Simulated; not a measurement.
# Si2Ti6C4, r2SCAN: a self-consistent calculation at fixed positions

Program: an electronic-structure code (development build), plane waves with its own PAW datasets. The cell is strained, with displaced atoms. It was generated, and needn't be a real material.

## Input

Lengths are in Å, energies in eV and positions fractional. Keys for the starting density, mixing and convergence are left out.

```yaml
crystal:
  lattice:
    - [1.557177, 2.670155, 0.010381]
    - [-1.546558, 2.664024, -0.012566]
    - [0.131986, -0.007256, 17.58504]
  atoms:
    - { symbol: Si, position: [0.919198, 0.01871, 0.254222] }
    - { symbol: Si, position: [0.002116, 0.003318, 0.753742] }
    - { symbol: Ti, position: [0.299985, 0.3846, 0.379561] }
    - { symbol: Ti, position: [0.643907, 0.658376, 0.864098] }
    - { symbol: Ti, position: [0.323223, 0.333277, 0.134743] }
    - { symbol: Ti, position: [0.71153, 0.661833, 0.635817] }
    - { symbol: Ti, position: [0.924026, 0.043467, 0.996664] }
    - { symbol: Ti, position: [0.087019, 0.952196, 0.499006] }
    - { symbol: C, position: [0.65332, 0.644243, 0.06829] }
    - { symbol: C, position: [0.333915, 0.365082, 0.570038] }
    - { symbol: C, position: [0.653275, 0.659148, 0.428285] }
    - { symbol: C, position: [0.312886, 0.307953, 0.931717] }
kpoints:
  mp_grid: { grid: [7, 7, 1], shift: [0.5, 0.5, 0.0] }
magnetization:
  spin_polarized: false
scf:
  occupations: { method: methfessel_paxton, width: 0.0752 }
  lower_state_search: "off"
hamiltonian:
  pseudopotentials: { kind: paw }
  xc: r2scan
basis:
  ecutwfc: 500
```

## Result

- Free energy: -17320.2380 eV per cell, -1443.3532 eV per atom (its zero depends on the PAW datasets)
- Energy extrapolated to zero smearing: -17320.2379 eV per cell
- Valence electrons: 96
- k-points at the start of the run: 25
- Spin: not polarised

Electrons near each atom are the smooth valence density's integral over a sphere (radii in Å: Si 1.40, Ti 1.40, C 1.06). The spheres may overlap, only waves up to 11 Å⁻¹ are summed, and the values aren't ionic charges.

| Atom | Electrons |
|---|---|
| Si 1 | 3.21 |
| Si 2 | 3.36 |
| Ti 3 | 11.75 |
| Ti 4 | 11.32 |
| Ti 5 | 11.23 |
| Ti 6 | 11.27 |
| Ti 7 | 11.66 |
| Ti 8 | 11.71 |
| C 9 | 3.99 |
| C 10 | 4.00 |
| C 11 | 4.26 |
| C 12 | 4.04 |

Long-wave Fourier components of the smooth valence density, as the integral over the cell of the density times exp(-iG·r), in electrons:

| h k l | d, Å | Re | Im |
|---|---|---|---|
| 0 0 1 | 17.584 | -0.72 | 0.99 |
| 0 0 2 | 8.792 | 21.4 | 1.08 |
| 0 0 3 | 5.861 | -1.55 | -2.00 |
| 0 0 4 | 4.396 | -15.4 | 3.83 |
| 0 0 5 | 3.517 | 3.16 | -1.93 |
| 0 0 6 | 2.931 | 11.0 | 0.94 |
| 1 0 0 | 2.687 | -2.10 | -0.94 |
| 0 1 0 | 2.678 | -5.84 | 1.02 |
| 1 1 0 | 2.667 | -2.37 | 0.03 |
| 1 0 1 | 2.661 | -15.6 | 6.00 |
| 0 1 -1 | 2.653 | 14.4 | -5.68 |
| 1 0 -1 | 2.651 | 12.3 | 6.40 |
| 0 1 1 | 2.642 | -10.7 | -4.08 |
| 1 1 -1 | 2.637 | -12.9 | 1.30 |

This state isn't known to be the ground state.
